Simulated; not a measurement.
# Ba6Zn6Se6O6, r2SCAN: a self-consistent calculation at fixed positions

Program: an electronic-structure code (development build), plane waves with its own PAW datasets. The cell is a slab in vacuum. It was generated, and needn't be a real material.

## Input

Lengths are in Å, energies in eV and positions fractional. Keys for the starting density, mixing and convergence are left out.

```yaml
crystal:
  lattice:
    - [6.916713, 0.0, 0.0]
    - [1.145618, -3.882769, 0.0]
    - [0.0, 0.0, 34.19136275]
  atoms:
    - { symbol: Ba, position: [0.230262, 0.371685, 0.34002268] }
    - { symbol: Ba, position: [0.221779, 0.373703, 0.52259112] }
    - { symbol: Ba, position: [0.204449, 0.374711, 0.70793255] }
    - { symbol: Ba, position: [0.776922, 0.592876, 0.2508898] }
    - { symbol: Ba, position: [0.778753, 0.580986, 0.43175834] }
    - { symbol: Ba, position: [0.801852, 0.558006, 0.61780499] }
    - { symbol: Zn, position: [0.803092, 0.120322, 0.34314946] }
    - { symbol: Zn, position: [0.776067, 0.102724, 0.52505426] }
    - { symbol: Zn, position: [0.809259, 0.067447, 0.71285884] }
    - { symbol: Zn, position: [0.193794, 0.892318, 0.2486008] }
    - { symbol: Zn, position: [0.184222, 0.90625, 0.43331232] }
    - { symbol: Zn, position: [0.209592, 0.861615, 0.61935191] }
    - { symbol: Se, position: [0.622148, 0.64939, 0.34280666] }
    - { symbol: Se, position: [0.599066, 0.693072, 0.52650548] }
    - { symbol: Se, position: [0.575366, 0.67395, 0.70785646] }
    - { symbol: Se, position: [0.377577, 0.272508, 0.25039324] }
    - { symbol: Se, position: [0.387081, 0.344602, 0.43662423] }
    - { symbol: Se, position: [0.371808, 0.276412, 0.61537322] }
    - { symbol: O, position: [0.993508, 0.952065, 0.39013748] }
    - { symbol: O, position: [0.978104, 0.017087, 0.57284083] }
    - { symbol: O, position: [0.988836, 0.987982, 0.7513992] }
    - { symbol: O, position: [0.978556, 0.003169, 0.29641953] }
    - { symbol: O, position: [0.999073, 0.992275, 0.48068785] }
    - { symbol: O, position: [0.003038, 0.98931, 0.66390737] }
kpoints:
  mp_grid: { grid: [3, 5, 1], shift: [0.5, 0.5, 0.0] }
magnetization:
  spin_polarized: false
scf:
  occupations: { method: fermi_dirac }
  lower_state_search: "off"
hamiltonian:
  pseudopotentials: { kind: paw }
  xc: r2scan
efield:
  axis: 3
  dipole_correction: true
  amplitude: 0.203
basis:
  ecutwfc: 500
```

## Result

- Free energy: -92045.5908 eV per cell, -3835.2330 eV per atom (its zero depends on the PAW datasets)
- Energy extrapolated to zero smearing: -92045.4334 eV per cell
- Valence electrons: 264
- k-points at the start of the run: 8
- Spin: not polarised

Electrons near each atom are the smooth valence density's integral over a sphere (radii in Å: Ba 1.40, Zn 1.40, Se 1.40, O 0.95). The spheres may overlap, only waves up to 11 Å⁻¹ are summed, and the values aren't ionic charges.

| Atom | Electrons |
|---|---|
| Ba 1 | 7.34 |
| Ba 2 | 7.37 |
| Ba 3 | 7.35 |
| Ba 4 | 7.33 |
| Ba 5 | 7.35 |
| Ba 6 | 7.34 |
| Zn 7 | 11.73 |
| Zn 8 | 11.45 |
| Zn 9 | 11.74 |
| Zn 10 | 11.36 |
| Zn 11 | 11.62 |
| Zn 12 | 11.53 |
| Se 13 | 15.36 |
| Se 14 | 15.24 |
| Se 15 | 15.04 |
| Se 16 | 15.21 |
| Se 17 | 15.23 |
| Se 18 | 15.26 |
| O 19 | 5.65 |
| O 20 | 5.60 |
| O 21 | 5.53 |
| O 22 | 5.62 |
| O 23 | 5.62 |
| O 24 | 5.63 |

Long-wave Fourier components of the smooth valence density, as the integral over the cell of the density times exp(-iG·r), in electrons:

| h k l | d, Å | Re | Im |
|---|---|---|---|
| 0 0 1 | 34.191 | -151 | -13.2 |
| 0 0 2 | 17.096 | -23.5 | -4.54 |
| 0 0 3 | 11.397 | 44.5 | 12.1 |
| 0 0 4 | 8.548 | 23.9 | 10.0 |
| 0 0 5 | 6.838 | -22.3 | -11.6 |
| 1 0 0 | 6.634 | -3.00 | -2.59 |
| 1 0 1 | 6.513 | -5.87 | 3.60 |
| 1 0 -1 | 6.513 | 11.8 | -5.40 |
| 1 0 2 | 6.185 | -11.9 | 3.40 |
| 1 0 -2 | 6.185 | 7.00 | -2.46 |
| 1 0 3 | 5.733 | 18.7 | -1.03 |
| 1 0 -3 | 5.733 | -14.5 | 12.3 |
| 0 0 6 | 5.699 | -21.8 | -14.7 |
| 1 0 4 | 5.241 | 16.9 | 5.36 |

This state isn't known to be the ground state.
